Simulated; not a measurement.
# Eu4Ga4Pt4, PBE: a self-consistent calculation at fixed positions

Program: an electronic-structure code (development build), plane waves with its own PAW datasets. The cell is a known structure type with other elements put in, then strained and with its atoms displaced. It was generated, and needn't be a real material.

## Input

Lengths are in Å, energies in eV and positions fractional. Keys for the starting density, mixing and convergence are left out.

```yaml
crystal:
  lattice:
    - [7.519052, -0.04096, 0.00809]
    - [-0.025252, 4.763518, 0.067559]
    - [0.008553, 0.115853, 8.079006]
  atoms:
    - { symbol: Eu, position: [0.997356, 0.256042, 0.687155] }
    - { symbol: Eu, position: [0.487214, 0.722137, 0.19975] }
    - { symbol: Eu, position: [0.494402, 0.241098, 0.811729] }
    - { symbol: Eu, position: [0.992999, 0.762291, 0.307718] }
    - { symbol: Ga, position: [0.172522, 0.28189, 0.072915] }
    - { symbol: Ga, position: [0.323621, 0.765839, 0.580257] }
    - { symbol: Ga, position: [0.681253, 0.216699, 0.429418] }
    - { symbol: Ga, position: [0.844866, 0.790031, 0.935225] }
    - { symbol: Pt, position: [0.28443, 0.284841, 0.400362] }
    - { symbol: Pt, position: [0.214253, 0.770309, 0.908099] }
    - { symbol: Pt, position: [0.799799, 0.226328, 0.096631] }
    - { symbol: Pt, position: [0.677524, 0.722716, 0.609479] }
kpoints:
  mp_grid: { grid: [3, 4, 3], shift: [0.5, 0.0, 0.0] }
magnetization:
  spin_polarized: false
scf:
  occupations: { method: fermi_dirac }
  lower_state_search: "off"
hamiltonian:
  pseudopotentials: { kind: paw }
  xc: pbe
basis:
  ecutwfc: 420
```

## Result

- Free energy: -100273.7148 eV per cell, -8356.1429 eV per atom (its zero depends on the PAW datasets)
- Energy extrapolated to zero smearing: -100271.9570 eV per cell
- Valence electrons: 192
- k-points at the start of the run: 19
- Spin: not polarised

Electrons near each atom are the smooth valence density's integral over a sphere (radii in Å: Eu 1.40, Ga 1.40, Pt 1.40). The spheres may overlap, only waves up to 11 Å⁻¹ are summed, and the values aren't ionic charges.

| Atom | Electrons |
|---|---|
| Eu 1 | 14.66 |
| Eu 2 | 14.66 |
| Eu 3 | 14.67 |
| Eu 4 | 14.66 |
| Ga 5 | 11.94 |
| Ga 6 | 11.93 |
| Ga 7 | 11.87 |
| Ga 8 | 11.94 |
| Pt 9 | 16.84 |
| Pt 10 | 16.87 |
| Pt 11 | 16.87 |
| Pt 12 | 16.82 |

Long-wave Fourier components of the smooth valence density, as its integral over the cell times exp(-iG·r), in electrons:

| h k l | d, Å | Re | Im |
|---|---|---|---|
| 0 0 1 | 8.076 | 0.94 | -0.06 |
| 1 0 0 | 7.519 | -0.03 | -3.06 |
| 1 0 1 | 5.510 | 14.3 | -3.98 |
| 1 0 -1 | 5.497 | 14.6 | 2.63 |
| 0 1 0 | 4.762 | 1.25 | 0.02 |
| 0 1 1 | 4.154 | -0.15 | 3.35 |
| 0 1 -1 | 4.052 | 9.13 | -2.50 |
| 1 -1 0 | 4.043 | 1.33 | 9.75 |
| 0 0 2 | 4.038 | 7.06 | -1.40 |
| 1 1 0 | 4.003 | 5.93 | 2.74 |
| 2 0 0 | 3.759 | -18.7 | 2.61 |
| 1 -1 -1 | 3.649 | -11.7 | 1.32 |
| 1 1 1 | 3.623 | 16.4 | 3.59 |
| 1 -1 1 | 3.582 | -1.24 | -4.20 |

This state isn't known to be the ground state.
